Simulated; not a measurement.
# Si8As16, r2SCAN: a self-consistent calculation at fixed positions

Program: an electronic-structure code (development build), plane waves with its own PAW datasets. The cell is strained, with displaced atoms. It was generated, and needn't be a real material.

## Input

Lengths are in Å, energies in eV and positions fractional. Keys for the starting density, mixing and convergence are left out.

```yaml
crystal:
  lattice:
    - [12.029705, 0.061528, 0.129088]
    - [0.030764, 6.080453, -0.018065]
    - [0.064544, -0.018065, 5.813621]
  atoms:
    - { symbol: Si, position: [0.997296, 0.997642, 0.998701] }
    - { symbol: Si, position: [0.498753, 0.002517, 0.005643] }
    - { symbol: Si, position: [0.246398, 0.993499, 0.500398] }
    - { symbol: Si, position: [0.754478, 0.997405, 0.49874] }
    - { symbol: Si, position: [0.248579, 0.495076, 0.001099] }
    - { symbol: Si, position: [0.751281, 0.497587, 0.003632] }
    - { symbol: Si, position: [0.997789, 0.506795, 0.501932] }
    - { symbol: Si, position: [0.503646, 0.497274, 0.504026] }
    - { symbol: As, position: [0.189666, 0.384125, 0.377156] }
    - { symbol: As, position: [0.691057, 0.385253, 0.387123] }
    - { symbol: As, position: [0.064473, 0.608611, 0.882232] }
    - { symbol: As, position: [0.557858, 0.613357, 0.876663] }
    - { symbol: As, position: [0.445069, 0.118963, 0.609254] }
    - { symbol: As, position: [0.938765, 0.114606, 0.613414] }
    - { symbol: As, position: [0.307202, 0.880162, 0.121526] }
    - { symbol: As, position: [0.808598, 0.883638, 0.12102] }
    - { symbol: As, position: [0.306768, 0.610799, 0.622919] }
    - { symbol: As, position: [0.807494, 0.623926, 0.613207] }
    - { symbol: As, position: [0.442492, 0.383163, 0.120589] }
    - { symbol: As, position: [0.941774, 0.374537, 0.107846] }
    - { symbol: As, position: [0.059776, 0.882088, 0.388413] }
    - { symbol: As, position: [0.555244, 0.880653, 0.392116] }
    - { symbol: As, position: [0.194183, 0.108194, 0.883333] }
    - { symbol: As, position: [0.691371, 0.109728, 0.884544] }
kpoints:
  mp_grid: { grid: [2, 3, 3], shift: [0.5, 0.0, 0.5] }
magnetization:
  spin_polarized: false
scf:
  occupations: { method: methfessel_paxton, width: 0.1269 }
  lower_state_search: "off"
hamiltonian:
  pseudopotentials: { kind: paw }
  xc: r2scan
basis:
  ecutwfc: 500
```

## Result

- Free energy: -82944.1382 eV per cell, -3456.0058 eV per atom (its zero depends on the PAW datasets)
- Energy extrapolated to zero smearing: -82944.1366 eV per cell
- Valence electrons: 272
- k-points at the start of the run: 9
- Spin: not polarised

Electrons near each atom are the smooth valence density's integral over a sphere (radii in Å: Si 1.40, As 1.40). The spheres may overlap, only waves up to 11 Å⁻¹ are summed, and the values aren't ionic charges.

| Atom | Electrons |
|---|---|
| Si 1 | 3.49 |
| Si 2 | 3.47 |
| Si 3 | 3.53 |
| Si 4 | 3.58 |
| Si 5 | 3.59 |
| Si 6 | 3.47 |
| Si 7 | 3.49 |
| Si 8 | 3.60 |
| As 9 | 14.27 |
| As 10 | 14.29 |
| As 11 | 14.29 |
| As 12 | 14.28 |
| As 13 | 14.31 |
| As 14 | 14.31 |
| As 15 | 14.30 |
| As 16 | 14.32 |
| As 17 | 14.26 |
| As 18 | 14.31 |
| As 19 | 14.27 |
| As 20 | 14.27 |
| As 21 | 14.31 |
| As 22 | 14.33 |
| As 23 | 14.29 |
| As 24 | 14.26 |

Long-wave Fourier components of the smooth valence density, as the integral over the cell of the density times exp(-iG·r), in electrons:

| h k l | d, Å | Re | Im |
|---|---|---|---|
| 1 0 0 | 12.027 | -0.30 | -0.29 |
| 0 1 0 | 6.080 | 0.28 | 0.46 |
| 2 0 0 | 6.013 | -0.64 | -0.99 |
| 0 0 1 | 5.812 | -1.67 | 0.32 |
| 1 1 0 | 5.449 | 1.09 | 1.28 |
| 1 -1 0 | 5.404 | 0.33 | 1.36 |
| 1 0 1 | 5.279 | 0.54 | -1.65 |
| 1 0 -1 | 5.189 | 1.65 | -1.09 |
| 2 1 0 | 4.298 | 0.59 | -0.50 |
| 2 -1 0 | 4.254 | -1.31 | 3.92 |
| 2 0 1 | 4.226 | -0.33 | 0.39 |
| 0 1 -1 | 4.215 | 0.35 | -0.82 |
| 0 1 1 | 4.188 | -1.73 | -2.28 |
| 2 0 -1 | 4.134 | -3.07 | 0.00 |

This state isn't known to be the ground state.
